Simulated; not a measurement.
# Ti2P2, RPBE: a self-consistent calculation at fixed positions

Program: an electronic-structure code (development build), plane waves with its own PAW datasets. The cell is a known structure type with other elements put in, at an estimated volume. It was generated, and needn't be a real material.

## Input

Lengths are in Å, energies in eV and positions fractional. Keys for the starting density, mixing and convergence are left out.

```yaml
crystal:
  lattice:
    - [1.62414535, 2.81310136, 0.0]
    - [-1.62414535, 2.81310136, 0.0]
    - [0.0, 0.0, 6.35357382]
  atoms:
    - { symbol: Ti, position: [0.0, 0.0, 0.0], spin: 1, spin_axis: [-0.83809, -0.47377, 0.27047] }
    - { symbol: Ti, position: [0.0, 0.0, 0.5], spin: 1, spin_axis: [0.06494, -0.85637, -0.51226] }
    - { symbol: P, position: [0.3333, 0.3334, 0.25] }
    - { symbol: P, position: [0.6666, 0.6667, 0.75] }
kpoints:
  mp_grid: { grid: [6, 6, 3], shift: [0.0, 0.0, 0.0] }
magnetization:
  noncollinear: true
  spin_orbit: false
scf:
  occupations: { method: fermi_dirac }
hamiltonian:
  pseudopotentials: { kind: paw }
  xc: rpbe
basis:
  ecutwfc: 420
```

## Result

- Free energy: -6530.0633 eV per cell, -1632.5158 eV per atom (its zero depends on the PAW datasets)
- Energy extrapolated to zero smearing: -6529.9988 eV per cell
- Valence electrons: 34
- k-points at the start of the run: 26
- Spin: spinor wavefunctions, with every site's spin moment under 0.01 μB

Electrons near each atom are the smooth valence density's integral over a sphere (radii in Å: Ti 1.40, P 1.39). The spheres may overlap, only waves up to 11 Å⁻¹ are summed, and the values aren't ionic charges.

| Atom | Electrons |
|---|---|
| Ti 1 | 11.28 |
| Ti 2 | 11.28 |
| P 3 | 4.97 |
| P 4 | 4.97 |

Long-wave Fourier components of the smooth valence density, as its integral over the cell times exp(-iG·r), in electrons:

| h k l | d, Å | Re | Im |
|---|---|---|---|
| 0 0 2 | 3.177 | 11.1 | 0.00 |
| 0 1 0 | 2.813 | 12.3 | 0.00 |
| 1 0 0 | 2.813 | 12.3 | 0.00 |
| 1 1 0 | 2.813 | 12.3 | 0.00 |
| 0 1 1 | 2.572 | -2.09 | 0.00 |
| 0 1 -1 | 2.572 | 2.09 | 0.00 |
| 1 0 1 | 2.572 | -2.09 | 0.00 |
| 1 0 -1 | 2.572 | 2.09 | 0.00 |
| 1 1 1 | 2.572 | 2.09 | 0.00 |
| 1 1 -1 | 2.572 | -2.09 | 0.00 |
| 0 1 2 | 2.106 | 10.7 | 0.00 |
| 0 1 -2 | 2.106 | 10.7 | 0.00 |
| 1 0 2 | 2.106 | 10.7 | 0.00 |
| 1 0 -2 | 2.106 | 10.7 | 0.00 |

This state isn't known to be the ground state.
